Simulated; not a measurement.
# Y2Ge2Ti2, PBE: a self-consistent calculation at fixed positions

Program: an electronic-structure code (development build), plane waves with its own PAW datasets. The cell matches entry 1521601 of the Crystallography Open Database, at 1.007 times its volume per atom.

## Input

Lengths are in Å, energies in eV and positions fractional. Keys for the starting density, mixing and convergence are left out.

```yaml
crystal:
  lattice:
    - [4.058367, 0.0, 0.0]
    - [0.0, 4.058367, 0.0]
    - [0.0, 0.0, 7.647651]
  atoms:
    - { symbol: "Y", position: [0.25, 0.25, 0.658] }
    - { symbol: "Y", position: [0.75, 0.75, 0.342] }
    - { symbol: Ge, position: [0.25, 0.25, 0.257] }
    - { symbol: Ge, position: [0.75, 0.75, 0.743] }
    - { symbol: Ti, position: [0.75, 0.25, 0.0] }
    - { symbol: Ti, position: [0.25, 0.75, 0.0] }
kpoints:
  mp_grid: { grid: [5, 5, 3], shift: [0.0, 0.0, 0.5] }
magnetization:
  spin_polarized: false
scf:
  occupations: { method: fermi_dirac }
  lower_state_search: "off"
hamiltonian:
  pseudopotentials: { kind: paw }
  xc: pbe
basis:
  ecutwfc: 420
```

## Result

- Free energy: -21290.9355 eV per cell, -3548.4893 eV per atom (its zero depends on the PAW datasets)
- Energy extrapolated to zero smearing: -21290.8341 eV per cell
- Valence electrons: 74
- k-points at the start of the run: 12
- Spin: not polarised

Electrons near each atom are the smooth valence density's integral over a sphere (radii in Å: Y 1.40, Ge 1.40, Ti 1.40). The spheres may overlap, only waves up to 11 Å⁻¹ are summed, and the values aren't ionic charges.

| Atom | Electrons |
|---|---|
| Y 1 | 8.88 |
| Y 2 | 8.88 |
| Ge 3 | 13.12 |
| Ge 4 | 13.12 |
| Ti 5 | 10.82 |
| Ti 6 | 10.82 |

Long-wave Fourier components of the smooth valence density, as its integral over the cell times exp(-iG·r), in electrons:

| h k l | d, Å | Re | Im |
|---|---|---|---|
| 0 0 1 | 7.648 | 10.4 | 0.00 |
| 0 0 2 | 3.824 | -10.1 | 0.00 |
| 0 1 1 | 3.585 | -10.7 | 0.00 |
| 0 1 -1 | 3.585 | 10.7 | 0.00 |
| 1 0 1 | 3.585 | -10.7 | 0.00 |
| 1 0 -1 | 3.585 | 10.7 | 0.00 |
| 1 1 0 | 2.870 | -14.9 | 0.00 |
| 1 -1 0 | 2.870 | 14.9 | 0.00 |
| 0 1 2 | 2.783 | -6.98 | 0.00 |
| 0 1 -2 | 2.783 | 6.98 | 0.00 |
| 1 0 2 | 2.783 | -6.98 | 0.00 |
| 1 0 -2 | 2.783 | 6.98 | 0.00 |
| 1 1 1 | 2.687 | 19.0 | 0.00 |
| 1 1 -1 | 2.687 | 19.0 | 0.00 |

This state isn't known to be the ground state.
